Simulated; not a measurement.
# Th2Mg4, PBE0: a self-consistent calculation at fixed positions

Program: an electronic-structure code (development build), plane waves with its own PAW datasets. The cell is strained, with displaced atoms. It was generated, and needn't be a real material.

## Input

Lengths are in Å, energies in eV and positions fractional. Keys for the starting density, mixing and convergence are left out.

```yaml
crystal:
  lattice:
    - [0.006146, 4.280857, 4.284902]
    - [4.352305, -0.017941, 4.308989]
    - [4.333949, 4.286588, 0.000415]
  atoms:
    - { symbol: Th, position: [0.05272, 0.96639, 0.979604] }
    - { symbol: Th, position: [0.257687, 0.196082, 0.250153] }
    - { symbol: Mg, position: [0.573257, 0.615757, 0.641797] }
    - { symbol: Mg, position: [0.082059, 0.676933, 0.552866] }
    - { symbol: Mg, position: [0.633354, 0.62703, 0.119604] }
    - { symbol: Mg, position: [0.677252, 0.101748, 0.621754] }
kpoints:
  mp_grid: { grid: [2, 2, 2], shift: [0, 0, 0] }
magnetization:
  spin_polarized: false
scf:
  occupations: { method: fermi_dirac }
hamiltonian:
  pseudopotentials: { kind: paw }
  xc: pbe0
basis:
  ecutwfc: 420
```

## Result

The hybrid ran on the mesh above. Its free energy and density were then corrected to a 4×4×4 mesh, by adding the change that a PBE run showed between the two meshes.

- Free energy: -34160.8815 eV per cell, -5693.4802 eV per atom (its zero depends on the PAW datasets)
- Valence electrons: 64
- k-points at the start of the run: 8
- Spin: not polarised

Electrons near each atom are the smooth valence density's integral over a sphere (radii in Å: Th 1.40, Mg 1.40). The spheres may overlap, only waves up to 11 Å⁻¹ are summed, and the values aren't ionic charges.

| Atom | Electrons |
|---|---|
| Th 1 | 8.45 |
| Th 2 | 8.44 |
| Mg 3 | 8.99 |
| Mg 4 | 9.06 |
| Mg 5 | 8.97 |
| Mg 6 | 9.03 |

Long-wave Fourier components of the smooth valence density, as its integral over the cell times exp(-iG·r), in electrons:

| h k l | d, Å | Re | Im |
|---|---|---|---|
| 0 1 0 | 5.000 | 0.76 | 8.89 |
| 1 1 1 | 4.972 | -6.90 | -3.98 |
| 0 0 1 | 4.971 | -5.91 | 2.91 |
| 1 0 0 | 4.962 | -2.91 | 3.55 |
| 0 1 1 | 4.340 | -0.89 | -0.05 |
| 1 1 0 | 4.297 | 4.77 | -2.28 |
| 1 0 1 | 4.293 | -6.14 | -2.51 |
| 1 2 1 | 3.062 | 7.05 | 0.98 |
| 1 -1 0 | 3.056 | 8.51 | -2.53 |
| 1 1 2 | 3.048 | 4.86 | 4.70 |
| 0 1 -1 | 3.045 | 5.15 | -2.81 |
| 1 0 -1 | 3.045 | 6.14 | 0.64 |
| 2 1 1 | 3.028 | 9.02 | -12.7 |
| 0 2 1 | 2.619 | 9.18 | 13.1 |

This state isn't known to be the ground state.
